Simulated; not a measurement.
# La2Si4Al2, a composed functional: a self-consistent calculation at fixed positions

Program: an electronic-structure code (development build), plane waves with its own PAW datasets. The cell matches entry 7222181 of the Crystallography Open Database, at 0.991 times its volume per atom.

## Input

Lengths are in Å, energies in eV and positions fractional. Keys for the starting density, mixing and convergence are left out.

```yaml
crystal:
  lattice:
    - [2.091723, 3.622969, 0.0]
    - [-2.091723, 3.622969, 0.0]
    - [0.0, 0.0, 11.402784]
  atoms:
    - { symbol: La, position: [0.0, 0.0, 0.1867] }
    - { symbol: La, position: [0.0, 0.0, 0.8133] }
    - { symbol: Si, position: [0.3333, 0.3334, 0.9935] }
    - { symbol: Si, position: [0.6667, 0.6666, 0.0065] }
    - { symbol: Si, position: [0.3333, 0.3334, 0.3593] }
    - { symbol: Si, position: [0.6667, 0.6666, 0.6407] }
    - { symbol: Al, position: [0.3333, 0.3334, 0.583] }
    - { symbol: Al, position: [0.6667, 0.6666, 0.417] }
kpoints:
  mp_grid: { grid: [3, 3, 1], shift: [0, 0, 0] }
magnetization:
  spin_polarized: false
scf:
  occupations: { method: fermi_dirac, width: 0.0462 }
hamiltonian:
  pseudopotentials: { kind: paw }
  xc: { preset: r2scan0, exx: 0.172 }
basis:
  ecutwfc: 500
```

## Result

The hybrid ran on the mesh above. Its free energy and density were then corrected to a 5×5×2 mesh, by adding the change that an r2SCAN run showed between the two meshes.

- Free energy: -16170.1315 eV per cell, -2021.2664 eV per atom (its zero depends on the PAW datasets)
- Valence electrons: 44
- k-points at the start of the run: 4
- Spin: not polarised

Electrons near each atom are the smooth valence density's integral over a sphere (radii in Å: La 1.40, Si 1.40, Al 1.40). The spheres may overlap, only waves up to 11 Å⁻¹ are summed, and the values aren't ionic charges.

| Atom | Electrons |
|---|---|
| La 1 | 8.20 |
| La 2 | 8.20 |
| Si 3 | 3.49 |
| Si 4 | 3.49 |
| Si 5 | 3.53 |
| Si 6 | 3.53 |
| Al 7 | 2.16 |
| Al 8 | 2.16 |

Long-wave Fourier components of the smooth valence density, as its integral over the cell times exp(-iG·r), in electrons:

| h k l | d, Å | Re | Im |
|---|---|---|---|
| 0 0 1 | 11.403 | 5.87 | 0.00 |
| 0 0 2 | 5.701 | -4.70 | 0.00 |
| 0 0 3 | 3.801 | -3.52 | 0.00 |
| 0 1 0 | 3.623 | 6.10 | 0.00 |
| 1 0 0 | 3.623 | 6.10 | 0.00 |
| 1 1 0 | 3.623 | 6.10 | 0.00 |
| 0 1 1 | 3.453 | 2.68 | 0.00 |
| 0 1 -1 | 3.453 | 5.33 | 0.00 |
| 1 0 1 | 3.453 | 2.68 | 0.00 |
| 1 0 -1 | 3.453 | 5.33 | 0.00 |
| 1 1 1 | 3.453 | 5.33 | 0.00 |
| 1 1 -1 | 3.453 | 2.68 | 0.00 |
| 0 1 2 | 3.058 | -5.41 | 0.00 |
| 0 1 -2 | 3.058 | -8.26 | 0.00 |

This state isn't known to be the ground state.
